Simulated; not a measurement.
# CsEuCl3, PBE0: a self-consistent calculation at fixed positions

Program: an electronic-structure code (development build), plane waves with its own PAW datasets. The cell is strained, with displaced atoms. It was generated, and needn't be a real material.

## Input

Lengths are in Å, energies in eV and positions fractional. Keys for the starting density, mixing and convergence are left out.

```yaml
crystal:
  lattice:
    - [5.456127, -0.03366, 0.179157]
    - [-0.03366, 5.486459, -0.000991]
    - [0.180151, -0.000997, 5.453428]
  atoms:
    - { symbol: Cs, position: [0.046195, 0.95833, 0.967415] }
    - { symbol: Eu, position: [0.487896, 0.507234, 0.54199], spin: 7.0 }
    - { symbol: Cl, position: [0.46428, 0.532763, 0.018905] }
    - { symbol: Cl, position: [0.964492, 0.477704, 0.520118] }
    - { symbol: Cl, position: [0.52248, 0.972359, 0.549222] }
kpoints:
  mp_grid: { grid: [2, 2, 2], shift: [0, 0, 0] }
magnetization:
  spin_polarized: true
scf:
  occupations: { method: gaussian, width: 0.0124 }
hamiltonian:
  pseudopotentials: { kind: paw }
  xc: pbe0
basis:
  ecutwfc: 420
```

## Result

The hybrid ran on the mesh above. Its free energy and density were then corrected to a 4×4×4 mesh, by adding the change that a PBE run showed between the two meshes.

- Free energy: -17694.2644 eV per cell, -3538.8529 eV per atom (its zero depends on the PAW datasets)
- Valence electrons: 47
- k-points at the start of the run: 8
- Spin: collinear
- Total spin moment of the cell: about 7.0 μB

Electrons near each atom are the smooth valence density's integral over a sphere (radii in Å: Cs 1.40, Eu 1.40, Cl 1.28). The spheres may overlap, only waves up to 11 Å⁻¹ are summed, and the values aren't ionic charges. The spin moments are the program's own, from other spheres that don't overlap.

| Atom | Electrons | Spin moment, μB |
|---|---|---|
| Cs 1 | 6.68 | 0.00 |
| Eu 2 | 14.99 | 6.79 |
| Cl 3 | 6.31 | -0.01 |
| Cl 4 | 6.30 | -0.01 |
| Cl 5 | 6.31 | -0.01 |

Long-wave Fourier components of the smooth valence density, as its integral over the cell times exp(-iG·r), in electrons:

| h k l | d, Å | Re | Im |
|---|---|---|---|
| 0 1 0 | 5.486 | -13.6 | 3.64 |
| 1 0 0 | 5.447 | -13.7 | -1.99 |
| 0 0 1 | 5.445 | -12.8 | 6.69 |
| 1 0 1 | 3.984 | 11.1 | -5.76 |
| 1 -1 0 | 3.889 | 10.6 | 2.16 |
| 0 1 1 | 3.865 | 10.8 | 0.63 |
| 0 1 -1 | 3.864 | 11.6 | 2.26 |
| 1 1 0 | 3.842 | 11.8 | -1.53 |
| 1 0 -1 | 3.730 | 10.5 | -0.53 |
| 1 -1 1 | 3.237 | 3.79 | -0.95 |
| 1 1 1 | 3.210 | 4.69 | 2.49 |
| 1 -1 -1 | 3.097 | 3.48 | -3.29 |
| 1 1 -1 | 3.072 | 3.78 | -0.17 |
| 0 2 0 | 2.743 | 19.9 | 1.09 |

This state isn't known to be the ground state.
